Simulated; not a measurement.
# YIr2B2, PBE: a self-consistent calculation at fixed positions

Program: an electronic-structure code (development build), plane waves with its own PAW datasets. The cell is a known structure type with other elements put in, then strained and with its atoms displaced. It was generated, and needn't be a real material.

## Input

Lengths are in Å, energies in eV and positions fractional. Keys for the starting density, mixing and convergence are left out.

```yaml
crystal:
  lattice:
    - [-0.000995, 3.93721, 0.00204]
    - [3.893834, -0.000995, -0.00267]
    - [1.949483, 1.965766, -4.534202]
  atoms:
    - { symbol: "Y", position: [0.916779, 0.963116, 0.983416] }
    - { symbol: Ir, position: [0.750505, 0.320088, 0.44464] }
    - { symbol: Ir, position: [0.205022, 0.659276, 0.565092] }
    - { symbol: B, position: [0.33711, 0.313932, 0.249103] }
    - { symbol: B, position: [0.645696, 0.671953, 0.714268] }
kpoints:
  mp_grid: { grid: [5, 5, 4], shift: [0.5, 0.5, 0.0] }
magnetization:
  spin_polarized: false
scf:
  occupations: { method: fermi_dirac }
  lower_state_search: "off"
hamiltonian:
  pseudopotentials: { kind: paw }
  xc: pbe
basis:
  ecutwfc: 420
```

## Result

- Free energy: -28032.0641 eV per cell, -5606.4128 eV per atom (its zero depends on the PAW datasets)
- Energy extrapolated to zero smearing: -28032.0266 eV per cell
- Valence electrons: 51
- k-points at the start of the run: 51
- Spin: not polarised

Electrons near each atom are the smooth valence density's integral over a sphere (radii in Å: Y 1.40, Ir 1.40, B 1.15). The spheres may overlap, only waves up to 11 Å⁻¹ are summed, and the values aren't ionic charges.

| Atom | Electrons |
|---|---|
| Y 1 | 9.13 |
| Ir 2 | 16.40 |
| Ir 3 | 16.45 |
| B 4 | 2.74 |
| B 5 | 3.02 |

Long-wave Fourier components of the smooth valence density, as its integral over the cell times exp(-iG·r), in electrons:

| h k l | d, Å | Re | Im |
|---|---|---|---|
| 0 0 1 | 4.534 | -17.5 | 1.53 |
| 1 0 0 | 3.613 | 6.96 | 3.61 |
| 1 0 1 | 3.610 | 8.04 | 3.94 |
| 0 1 1 | 3.580 | 5.95 | 1.72 |
| 0 1 0 | 3.576 | -6.58 | 0.69 |
| 1 -1 0 | 2.769 | -10.1 | 0.10 |
| 1 1 1 | 2.768 | -12.2 | 1.04 |
| 1 0 -1 | 2.399 | -2.46 | 0.20 |
| 1 0 2 | 2.396 | -4.67 | 2.22 |
| 0 1 2 | 2.389 | 8.22 | 1.90 |
| 0 1 -1 | 2.386 | 17.0 | 1.47 |
| 1 -1 -1 | 2.365 | 18.7 | 2.27 |
| 1 1 2 | 2.363 | 17.3 | 5.42 |
| 1 1 0 | 2.362 | 13.6 | 4.93 |

This state isn't known to be the ground state.
